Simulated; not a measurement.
# In6Ni, BLYP: a self-consistent calculation at fixed positions

Program: an electronic-structure code (development build), plane waves with its own PAW datasets. The system is an isolated atom, molecule or cluster in a periodic box.

## Input

Lengths are in Å, energies in eV and positions fractional. Keys for the starting density, mixing and convergence are left out.

```yaml
crystal:
  lattice:
    - [11.935481, 0.0, 0.0]
    - [0.0, 11.935481, 0.0]
    - [0.0, 0.0, 11.935481]
  atoms:
    - { symbol: In, position: [0.322861352, 0.439879101, 0.376752514] }
    - { symbol: In, position: [0.322861352, 0.439879101, 0.623247486] }
    - { symbol: In, position: [0.5, 0.613180248, 0.688566221] }
    - { symbol: Ni, position: [0.5, 0.5, 0.5] }
    - { symbol: In, position: [0.677138648, 0.439879101, 0.376752514] }
    - { symbol: In, position: [0.677138648, 0.439879101, 0.623247486] }
    - { symbol: In, position: [0.5, 0.613180248, 0.311433779] }
kpoints:
  mp_grid: { grid: [1, 1, 1], shift: [0.0, 0.0, 0.0] }
magnetization:
  spin_polarized: false
scf:
  occupations: { method: fermi_dirac }
  lower_state_search: "off"
hamiltonian:
  pseudopotentials: { kind: paw }
  xc: blyp
basis:
  ecutwfc: 420
```

## Result

- Free energy: -39528.1209 eV per cell, -5646.8744 eV per atom (its zero depends on the PAW datasets)
- Energy extrapolated to zero smearing: -39528.0100 eV per cell
- Valence electrons: 96
- k-points at the start of the run: 1
- Spin: not polarised

Electrons near each atom are the smooth valence density's integral over a sphere (radii in Å: In 1.40, Ni 1.38). The spheres may overlap, only waves up to 11 Å⁻¹ are summed, and the values aren't ionic charges.

| Atom | Electrons |
|---|---|
| In 1 | 11.37 |
| In 2 | 11.37 |
| In 3 | 11.37 |
| Ni 4 | 17.59 |
| In 5 | 11.37 |
| In 6 | 11.37 |
| In 7 | 11.37 |

Long-wave Fourier components of the smooth valence density, as its integral over the cell times exp(-iG·r), in electrons:

| h k l | d, Å | Re | Im |
|---|---|---|---|
| 0 0 1 | 11.935 | -62.6 | 0.00 |
| 0 1 0 | 11.935 | -82.8 | -2.15 |
| 1 0 0 | 11.935 | -64.5 | 0.00 |
| 0 1 1 | 8.440 | 55.9 | 6.74 |
| 0 1 -1 | 8.440 | 55.9 | 6.74 |
| 1 0 1 | 8.440 | 41.3 | 0.00 |
| 1 0 -1 | 8.440 | 41.3 | 0.00 |
| 1 1 0 | 8.440 | 55.0 | -7.81 |
| 1 -1 0 | 8.440 | 55.0 | 7.81 |
| 1 1 1 | 6.891 | -37.0 | 0.32 |
| 1 1 -1 | 6.891 | -37.0 | 0.32 |
| 1 -1 1 | 6.891 | -37.0 | -0.32 |
| 1 -1 -1 | 6.891 | -37.0 | -0.32 |
| 0 0 2 | 5.968 | 2.12 | 0.00 |

This state isn't known to be the ground state.
